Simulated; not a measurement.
# S4Tl3Ta, a composed functional: a self-consistent calculation at fixed positions

Program: an electronic-structure code (development build), plane waves with its own PAW datasets. The cell is a slab in vacuum. It was generated, and needn't be a real material.

## Input

Lengths are in Å, energies in eV and positions fractional. Keys for the starting density, mixing and convergence are left out.

```yaml
crystal:
  lattice:
    - [6.706757, 0.0, 0.0]
    - [-2.24769, -6.123121, 0.0]
    - [0.0, 0.0, 17.678658]
  atoms:
    - { symbol: S, position: [0.288176, 0.120052, 0.168527] }
    - { symbol: S, position: [0.715698, 0.573501, 0.240779] }
    - { symbol: S, position: [0.743768, 0.952291, 0.063364] }
    - { symbol: S, position: [0.049881, 0.535962, 0.049795] }
    - { symbol: Tl, position: [0.614979, 0.441212, 0.058218] }
    - { symbol: Tl, position: [0.283513, 0.645158, 0.214281] }
    - { symbol: Tl, position: [0.813825, 0.135831, 0.20759] }
    - { symbol: Ta, position: [0.143789, 0.936483, 0.055002] }
kpoints:
  mp_grid: { grid: [3, 3, 1], shift: [0.0, 0.0, 0.0] }
magnetization:
  spin_polarized: false
scf:
  occupations: { method: fermi_dirac }
  lower_state_search: "off"
hamiltonian:
  pseudopotentials: { kind: paw }
  xc: { exchange: rpbe, correlation: pbe }
basis:
  ecutwfc: 420
```

## Result

- Free energy: -47944.2552 eV per cell, -5993.0319 eV per atom (its zero depends on the PAW datasets)
- Energy extrapolated to zero smearing: -47944.1421 eV per cell
- Valence electrons: 76
- k-points at the start of the run: 5
- Spin: not polarised

Electrons near each atom are the smooth valence density's integral over a sphere (radii in Å: S 1.32, Tl 1.40, Ta 1.40). The spheres may overlap, only waves up to 11 Å⁻¹ are summed, and the values aren't ionic charges.

| Atom | Electrons |
|---|---|
| S 1 | 5.24 |
| S 2 | 5.01 |
| S 3 | 5.12 |
| S 4 | 5.21 |
| Tl 5 | 11.15 |
| Tl 6 | 11.13 |
| Tl 7 | 11.15 |
| Ta 8 | 10.83 |

Long-wave Fourier components of the smooth valence density, as its integral over the cell times exp(-iG·r), in electrons:

| h k l | d, Å | Re | Im |
|---|---|---|---|
| 0 0 1 | 17.679 | 44.1 | -48.6 |
| 0 0 2 | 8.839 | -3.15 | -39.1 |
| 1 0 0 | 6.296 | 2.73 | 2.08 |
| 0 1 0 | 6.123 | -1.04 | 2.12 |
| 1 0 1 | 5.931 | 4.17 | -0.21 |
| 1 0 -1 | 5.931 | 1.52 | 0.81 |
| 0 0 3 | 5.893 | -5.26 | -6.22 |
| 0 1 1 | 5.786 | 2.01 | 1.81 |
| 0 1 -1 | 5.786 | 0.57 | -0.08 |
| 1 -1 0 | 5.421 | -1.83 | -4.57 |
| 1 -1 1 | 5.183 | 6.64 | -6.76 |
| 1 -1 -1 | 5.183 | -2.29 | -14.8 |
| 1 0 2 | 5.128 | 1.53 | -1.54 |
| 1 0 -2 | 5.128 | 3.32 | 1.21 |

This state isn't known to be the ground state.
